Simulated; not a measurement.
# Rb4Ce2Au2, PBE: a self-consistent calculation at fixed positions

Program: an electronic-structure code (development build), plane waves with its own PAW datasets. The cell is a known structure type with other elements put in, then strained and with its atoms displaced. It was generated, and needn't be a real material.

## Input

Lengths are in Å, energies in eV and positions fractional. Keys for the starting density, mixing and convergence are left out.

```yaml
crystal:
  lattice:
    - [5.009416, 0.066847, 0.000466]
    - [0.066847, 4.832547, 0.003017]
    - [0.001, 0.006478, 10.796219]
  atoms:
    - { symbol: Rb, position: [0.256928, 0.252793, 0.826011] }
    - { symbol: Rb, position: [0.730003, 0.761777, 0.187664] }
    - { symbol: Ce, position: [0.750488, 0.73193, 0.76475] }
    - { symbol: Ce, position: [0.227318, 0.258326, 0.243907] }
    - { symbol: Rb, position: [0.750299, 0.253627, 0.496812] }
    - { symbol: Rb, position: [0.26559, 0.779218, 0.50204] }
    - { symbol: Au, position: [0.754772, 0.23955, 0.010735] }
    - { symbol: Au, position: [0.272195, 0.746776, 0.995046] }
kpoints:
  mp_grid: { grid: [4, 4, 2], shift: [0.0, 0.0, 0.0] }
magnetization:
  spin_polarized: false
scf:
  occupations: { method: fermi_dirac }
  lower_state_search: "off"
hamiltonian:
  pseudopotentials: { kind: paw }
  xc: pbe
basis:
  ecutwfc: 420
```

## Result

- Free energy: -52513.2154 eV per cell, -6564.1519 eV per atom (its zero depends on the PAW datasets)
- Energy extrapolated to zero smearing: -52512.7506 eV per cell
- Valence electrons: 98
- k-points at the start of the run: 20
- Spin: not polarised

Electrons near each atom are the smooth valence density's integral over a sphere (radii in Å: Rb 1.40, Ce 1.40, Au 1.40). The spheres may overlap, only waves up to 11 Å⁻¹ are summed, and the values aren't ionic charges.

| Atom | Electrons |
|---|---|
| Rb 1 | 7.58 |
| Rb 2 | 7.58 |
| Ce 3 | 9.32 |
| Ce 4 | 9.33 |
| Rb 5 | 7.54 |
| Rb 6 | 7.54 |
| Au 7 | 17.76 |
| Au 8 | 17.77 |

Long-wave Fourier components of the smooth valence density, as its integral over the cell times exp(-iG·r), in electrons:

| h k l | d, Å | Re | Im |
|---|---|---|---|
| 0 0 1 | 10.796 | 28.4 | -1.06 |
| 0 0 2 | 5.398 | 20.2 | 0.59 |
| 1 0 0 | 5.008 | -2.25 | 0.20 |
| 0 1 0 | 4.831 | 0.76 | -0.14 |
| 1 0 1 | 4.543 | -3.66 | -0.69 |
| 1 0 -1 | 4.543 | 0.73 | 0.72 |
| 0 1 1 | 4.412 | -5.61 | -0.93 |
| 0 1 -1 | 4.408 | 5.14 | 1.09 |
| 1 0 2 | 3.672 | 6.37 | -0.53 |
| 1 0 -2 | 3.671 | -10.9 | -0.62 |
| 0 1 2 | 3.602 | 6.01 | -1.08 |
| 0 0 3 | 3.599 | 4.72 | -0.09 |
| 0 1 -2 | 3.598 | -1.69 | 0.09 |
| 1 1 0 | 3.525 | 15.0 | -3.69 |

This state isn't known to be the ground state.
